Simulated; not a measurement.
# S4GeHgCu2, r2SCAN: a self-consistent calculation at fixed positions

Program: an electronic-structure code (development build), plane waves with its own PAW datasets. The cell matches entry 1532032 of the Crystallography Open Database, at 1.026 times its volume per atom.

## Input

Lengths are in Å, energies in eV and positions fractional. Keys for the starting density, mixing and convergence are left out.

```yaml
crystal:
  lattice:
    - [-2.76725357, 2.76725357, 5.31649761]
    - [2.76725357, -2.76725357, 5.31649761]
    - [2.76725357, 2.76725357, -5.31649761]
  atoms:
    - { symbol: S, position: [0.4, 0.4, 0.5358] }
    - { symbol: S, position: [0.6, 0.1358, 0.0] }
    - { symbol: S, position: [0.8642, 0.8642, 0.4642] }
    - { symbol: S, position: [0.1358, 0.6, 0.0] }
    - { symbol: Ge, position: [0.5, 0.5, 0.0] }
    - { symbol: Hg, position: [0.0, 0.0, 0.0] }
    - { symbol: Cu, position: [0.75, 0.25, 0.5] }
    - { symbol: Cu, position: [0.25, 0.75, 0.5] }
kpoints:
  mp_grid: { grid: [4, 4, 5], shift: [0.0, 0.0, 0.5] }
magnetization:
  spin_polarized: true
scf:
  occupations: { method: fermi_dirac }
hamiltonian:
  pseudopotentials: { kind: paw }
  xc: r2scan
basis:
  ecutwfc: 500
```

## Result

- Free energy: -35019.3961 eV per cell, -4377.4245 eV per atom (its zero depends on the PAW datasets)
- Energy extrapolated to zero smearing: -35019.3943 eV per cell
- Valence electrons: 96
- k-points at the start of the run: 27
- Spin: collinear, with every site's spin moment under 0.01 μB

Electrons near each atom are the smooth valence density's integral over a sphere (radii in Å: S 1.32, Ge 1.40, Hg 1.40, Cu 1.40). The spheres may overlap, only waves up to 11 Å⁻¹ are summed, and the values aren't ionic charges.

| Atom | Electrons |
|---|---|
| S 1 | 5.43 |
| S 2 | 5.43 |
| S 3 | 5.43 |
| S 4 | 5.43 |
| Ge 5 | 13.13 |
| Hg 6 | 18.66 |
| Cu 7 | 18.69 |
| Cu 8 | 18.69 |

Long-wave Fourier components of the smooth valence density, as its integral over the cell times exp(-iG·r), in electrons:

| h k l | d, Å | Re | Im |
|---|---|---|---|
| 1 1 -1 | 5.316 | -7.25 | 0.00 |
| 0 1 0 | 4.909 | 3.38 | 0.00 |
| 0 1 -1 | 4.909 | 3.38 | 0.00 |
| 1 0 0 | 4.909 | 3.38 | 0.00 |
| 1 0 -1 | 4.909 | 3.38 | 0.00 |
| 0 0 1 | 3.913 | -6.34 | 0.00 |
| 1 -1 0 | 3.913 | -6.34 | 0.00 |
| 0 2 -1 | 3.152 | 52.6 | -11.1 |
| 1 1 0 | 3.152 | 52.6 | 11.1 |
| 1 1 -2 | 3.152 | 52.6 | 11.1 |
| 2 0 -1 | 3.152 | 52.6 | -11.1 |
| 1 2 -2 | 2.985 | 3.91 | 0.00 |
| 1 2 -1 | 2.985 | 3.91 | 0.00 |
| 2 1 -2 | 2.985 | 3.91 | 0.00 |

This state isn't known to be the ground state.
